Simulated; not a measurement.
# BrI2NLi6, r2SCAN: a self-consistent calculation at fixed positions

Program: an electronic-structure code (development build), plane waves with its own PAW datasets. The cell is strained, with displaced atoms. It was generated, and needn't be a real material.

## Input

Lengths are in Å, energies in eV and positions fractional. Keys for the starting density, mixing and convergence are left out.

```yaml
crystal:
  lattice:
    - [0.067693, 4.689799, 4.753775]
    - [4.645753, 0.074789, 4.746679]
    - [4.730658, 4.767608, -0.010116]
  atoms:
    - { symbol: Br, position: [0.972206, 0.98024, 0.015283] }
    - { symbol: I, position: [0.753692, 0.739135, 0.736929] }
    - { symbol: I, position: [0.255269, 0.221821, 0.268356] }
    - { symbol: "N", position: [0.478721, 0.480594, 0.520036] }
    - { symbol: Li, position: [0.68357, 0.30982, 0.67676] }
    - { symbol: Li, position: [0.686479, 0.302461, 0.298374] }
    - { symbol: Li, position: [0.315376, 0.692848, 0.335395] }
    - { symbol: Li, position: [0.333116, 0.661521, 0.675614] }
    - { symbol: Li, position: [0.653253, 0.680505, 0.335015] }
    - { symbol: Li, position: [0.299311, 0.340099, 0.677927] }
kpoints:
  mp_grid: { grid: [4, 4, 4], shift: [0.0, 0.5, 0.5] }
magnetization:
  spin_polarized: false
scf:
  occupations: { method: fermi_dirac }
  lower_state_search: "off"
hamiltonian:
  pseudopotentials: { kind: paw }
  xc: r2scan
basis:
  ecutwfc: 500
```

## Result

- Free energy: -19472.6320 eV per cell, -1947.2632 eV per atom (its zero depends on the PAW datasets)
- Energy extrapolated to zero smearing: -19472.6320 eV per cell
- Valence electrons: 64
- k-points at the start of the run: 32
- Spin: not polarised

Electrons near each atom are the smooth valence density's integral over a sphere (radii in Å: Br 1.40, I 1.40, N 1.02, Li 1.40). The spheres may overlap, only waves up to 11 Å⁻¹ are summed, and the values aren't ionic charges.

| Atom | Electrons |
|---|---|
| Br 1 | 6.10 |
| I 2 | 15.10 |
| I 3 | 15.11 |
| N 4 | 5.25 |
| Li 5 | 3.45 |
| Li 6 | 2.99 |
| Li 7 | 3.66 |
| Li 8 | 3.98 |
| Li 9 | 3.28 |
| Li 10 | 4.11 |

Long-wave Fourier components of the smooth valence density, as its integral over the cell times exp(-iG·r), in electrons:

| h k l | d, Å | Re | Im |
|---|---|---|---|
| 0 0 1 | 5.494 | -8.64 | 0.20 |
| 1 1 1 | 5.478 | -4.45 | 0.37 |
| 1 0 0 | 5.372 | -5.79 | 0.09 |
| 0 1 0 | 5.361 | -3.97 | 0.20 |
| 1 1 0 | 4.755 | -11.1 | 0.15 |
| 1 0 1 | 4.689 | -10.8 | 2.32 |
| 0 1 1 | 4.652 | -11.0 | -4.02 |
| 1 1 2 | 3.358 | 28.9 | 1.30 |
| 0 1 -1 | 3.340 | 28.4 | 4.93 |
| 2 1 1 | 3.338 | 28.8 | 3.42 |
| 1 0 -1 | 3.332 | 28.6 | 1.88 |
| 1 2 1 | 3.320 | 28.0 | 5.75 |
| 1 -1 0 | 3.250 | 27.6 | -1.83 |
| 1 1 -1 | 2.870 | 2.41 | 0.41 |

This state isn't known to be the ground state.
